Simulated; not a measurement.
# Be4, PBE: a self-consistent calculation at fixed positions

Program: an electronic-structure code (development build), plane waves with its own PAW datasets. The cell is strained, with displaced atoms. It was generated, and needn't be a real material.

## Input

Lengths are in Å, energies in eV and positions fractional. Keys for the starting density, mixing and convergence are left out.

```yaml
crystal:
  lattice:
    - [3.499925, 2.030294, 0.033368]
    - [-1.128679, 1.96454, -0.015128]
    - [0.037976, -0.005432, 3.481987]
  atoms:
    - { symbol: Be, position: [0.190722, 0.533184, 0.211083] }
    - { symbol: Be, position: [0.681878, 0.049353, 0.239925] }
    - { symbol: Be, position: [0.32086, 0.032513, 0.742678] }
    - { symbol: Be, position: [0.826015, 0.322033, 0.790856] }
kpoints:
  mp_grid: { grid: [5, 8, 5], shift: [0.0, 0.0, 0.0] }
magnetization:
  spin_polarized: false
scf:
  occupations: { method: fermi_dirac }
  lower_state_search: "off"
hamiltonian:
  pseudopotentials: { kind: paw }
  xc: pbe
basis:
  ecutwfc: 420
```

## Result

- Free energy: -369.9233 eV per cell, -92.4808 eV per atom (its zero depends on the PAW datasets)
- Energy extrapolated to zero smearing: -369.9189 eV per cell
- Valence electrons: 8
- k-points at the start of the run: 101
- Spin: not polarised

Electrons near each atom are the smooth valence density's integral over a sphere (radii in Å: Be 1.31). The spheres may overlap, only waves up to 11 Å⁻¹ are summed, and the values aren't ionic charges.

| Atom | Electrons |
|---|---|
| Be 1 | 2.39 |
| Be 2 | 2.45 |
| Be 3 | 2.43 |
| Be 4 | 2.46 |

Long-wave Fourier components of the smooth valence density, as its integral over the cell times exp(-iG·r), in electrons:

| h k l | d, Å | Re | Im |
|---|---|---|---|
| 1 0 0 | 4.046 | -0.04 | -0.03 |
| 0 0 1 | 3.481 | 0.51 | 0.01 |
| 1 0 1 | 2.661 | 0.14 | 0.09 |
| 1 0 -1 | 2.617 | 0.06 | 0.03 |
| 0 1 0 | 2.265 | 0.13 | -0.34 |
| 2 0 0 | 2.023 | -0.28 | 0.00 |
| 1 1 0 | 1.980 | -0.05 | 0.04 |
| 1 -1 0 | 1.973 | -0.20 | 0.06 |
| 0 1 -1 | 1.911 | -0.02 | -0.08 |
| 2 0 1 | 1.762 | 0.13 | 0.00 |
| 0 0 2 | 1.741 | 0.25 | 0.00 |
| 2 0 -1 | 1.736 | -0.22 | 0.00 |
| 1 -1 1 | 1.732 | -0.17 | 0.01 |
| 1 1 -1 | 1.724 | 0.20 | 0.02 |

This state isn't known to be the ground state.
